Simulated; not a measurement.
# Sm2P4Cu2, r2SCAN: a self-consistent calculation at fixed positions

Program: an electronic-structure code (development build), plane waves with its own PAW datasets. The cell is strained, with displaced atoms. It was generated, and needn't be a real material.

## Input

Lengths are in Å, energies in eV and positions fractional. Keys for the starting density, mixing and convergence are left out.

```yaml
crystal:
  lattice:
    - [-0.004668, 3.796689, 0.006499]
    - [3.790411, -0.004668, -0.009635]
    - [1.917254, 1.879563, -9.579735]
  atoms:
    - { symbol: Sm, position: [0.034838, 0.158489, 0.7519] }
    - { symbol: Sm, position: [0.876075, 0.899811, 0.207081] }
    - { symbol: P, position: [0.344983, 0.31203, 0.353464] }
    - { symbol: P, position: [0.690632, 0.758022, 0.658501] }
    - { symbol: Cu, position: [0.73251, 0.306625, 0.513597] }
    - { symbol: Cu, position: [0.239248, 0.737734, 0.485829] }
    - { symbol: P, position: [0.495872, 0.982529, 0.004154] }
    - { symbol: P, position: [0.957717, 0.417749, 0.037851] }
kpoints:
  mp_grid: { grid: [5, 5, 2], shift: [0.5, 0.0, 0.5] }
magnetization:
  spin_polarized: false
scf:
  occupations: { method: methfessel_paxton, width: 0.0126 }
hamiltonian:
  pseudopotentials: { kind: paw }
  xc: r2scan
total_charge: 1
basis:
  ecutwfc: 500
```

## Result

- Free energy: -32822.4651 eV per cell, -4102.8081 eV per atom (its zero depends on the PAW datasets)
- Energy extrapolated to zero smearing: -32822.4650 eV per cell
- Valence electrons: 89
- k-points at the start of the run: 25
- Spin: not polarised

Electrons near each atom are the smooth valence density's integral over a sphere (radii in Å: Sm 1.40, P 1.39, Cu 1.40). The spheres may overlap, only waves up to 11 Å⁻¹ are summed, and the values aren't ionic charges.

| Atom | Electrons |
|---|---|
| Sm 1 | 13.80 |
| Sm 2 | 13.97 |
| P 3 | 4.65 |
| P 4 | 4.84 |
| Cu 5 | 18.90 |
| Cu 6 | 18.85 |
| P 7 | 4.41 |
| P 8 | 4.65 |

Long-wave Fourier components of the smooth valence density, as its integral over the cell times exp(-iG·r), in electrons:

| h k l | d, Å | Re | Im |
|---|---|---|---|
| 0 0 1 | 9.578 | -28.9 | -0.53 |
| 0 0 2 | 4.789 | 14.8 | -7.45 |
| 1 0 0 | 3.727 | 14.4 | 6.00 |
| 0 1 1 | 3.722 | 22.7 | -1.77 |
| 1 0 1 | 3.722 | 6.85 | 5.16 |
| 0 1 0 | 3.715 | 6.76 | -2.48 |
| 1 0 -1 | 3.268 | 0.80 | -0.08 |
| 0 1 2 | 3.267 | -16.0 | -0.34 |
| 1 0 2 | 3.259 | -2.66 | -7.73 |
| 0 1 -1 | 3.252 | -2.79 | 1.15 |
| 0 0 3 | 3.193 | -28.6 | -4.95 |
| 1 0 -2 | 2.701 | -22.7 | 0.17 |
| 0 1 3 | 2.701 | -2.60 | -3.99 |
| 1 0 3 | 2.692 | -18.0 | -8.36 |

This state isn't known to be the ground state.
